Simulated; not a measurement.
# Ca3NiSnPt, r2SCANh: a self-consistent calculation at fixed positions

Program: an electronic-structure code (development build), plane waves with its own PAW datasets. The cell is a crystal's, with a point defect. It was generated, and needn't be a real material.

## Input

Lengths are in Å, energies in eV and positions fractional. Keys for the starting density, mixing and convergence are left out.

```yaml
crystal:
  lattice:
    - [5.111734, -0.000577, -0.000253]
    - [-0.000577, 5.112701, 5.0e-05]
    - [-0.000253, 5.0e-05, 5.111747]
  atoms:
    - { symbol: Ca, position: [0.997678, 0.502472, 0.494042] }
    - { symbol: Ca, position: [0.496429, 0.99728, 0.489332] }
    - { symbol: Ca, position: [0.49063, 0.503337, 0.003786] }
    - { symbol: Ni, position: [0.498931, 0.508619, 0.512189], spin: 2.0 }
    - { symbol: Sn, position: [0.986391, 0.998327, 0.001037] }
    - { symbol: Pt, position: [0.008447, 0.579826, 0.035859] }
kpoints:
  mp_grid: { grid: [2, 2, 2], shift: [0, 0, 0] }
magnetization:
  spin_polarized: true
scf:
  occupations: { method: fermi_dirac, width: 0.0438 }
hamiltonian:
  pseudopotentials: { kind: paw }
  xc: r2scanh
basis:
  ecutwfc: 500
```

## Result

The hybrid ran on the mesh above. Its free energy and density were then corrected to a 4×4×4 mesh, by adding the change that an r2SCAN run showed between the two meshes.

- Free energy: -29881.5952 eV per cell, -4980.2659 eV per atom (its zero depends on the PAW datasets)
- Valence electrons: 80
- k-points at the start of the run: 8
- Spin: collinear, with every site's spin moment under 0.01 μB

Electrons near each atom are the smooth valence density's integral over a sphere (radii in Å: Ca 1.40, Ni 1.38, Sn 1.40, Pt 1.40). The spheres may overlap, only waves up to 11 Å⁻¹ are summed, and the values aren't ionic charges.

| Atom | Electrons |
|---|---|
| Ca 1 | 8.89 |
| Ca 2 | 8.55 |
| Ca 3 | 8.82 |
| Ni 4 | 17.84 |
| Sn 5 | 12.75 |
| Pt 6 | 17.64 |

Long-wave Fourier components of the smooth valence density, as its integral over the cell times exp(-iG·r), in electrons:

| h k l | d, Å | Re | Im |
|---|---|---|---|
| 0 1 0 | 5.113 | -26.1 | 8.67 |
| 0 0 1 | 5.112 | 2.00 | -3.20 |
| 1 0 0 | 5.112 | 2.28 | -0.46 |
| 1 -1 0 | 3.615 | 6.40 | -3.60 |
| 0 1 1 | 3.615 | 8.35 | 6.49 |
| 0 1 -1 | 3.615 | 5.69 | 3.89 |
| 1 0 -1 | 3.615 | 30.3 | 3.62 |
| 1 1 0 | 3.615 | 7.07 | 6.92 |
| 1 0 1 | 3.614 | 30.0 | -3.79 |
| 1 -1 -1 | 2.952 | 2.65 | -7.78 |
| 1 -1 1 | 2.952 | 0.42 | -0.55 |
| 1 1 -1 | 2.951 | 0.73 | 3.91 |
| 1 1 1 | 2.951 | 3.41 | 10.9 |
| 0 2 0 | 2.556 | 39.0 | -9.26 |

This state isn't known to be the ground state.
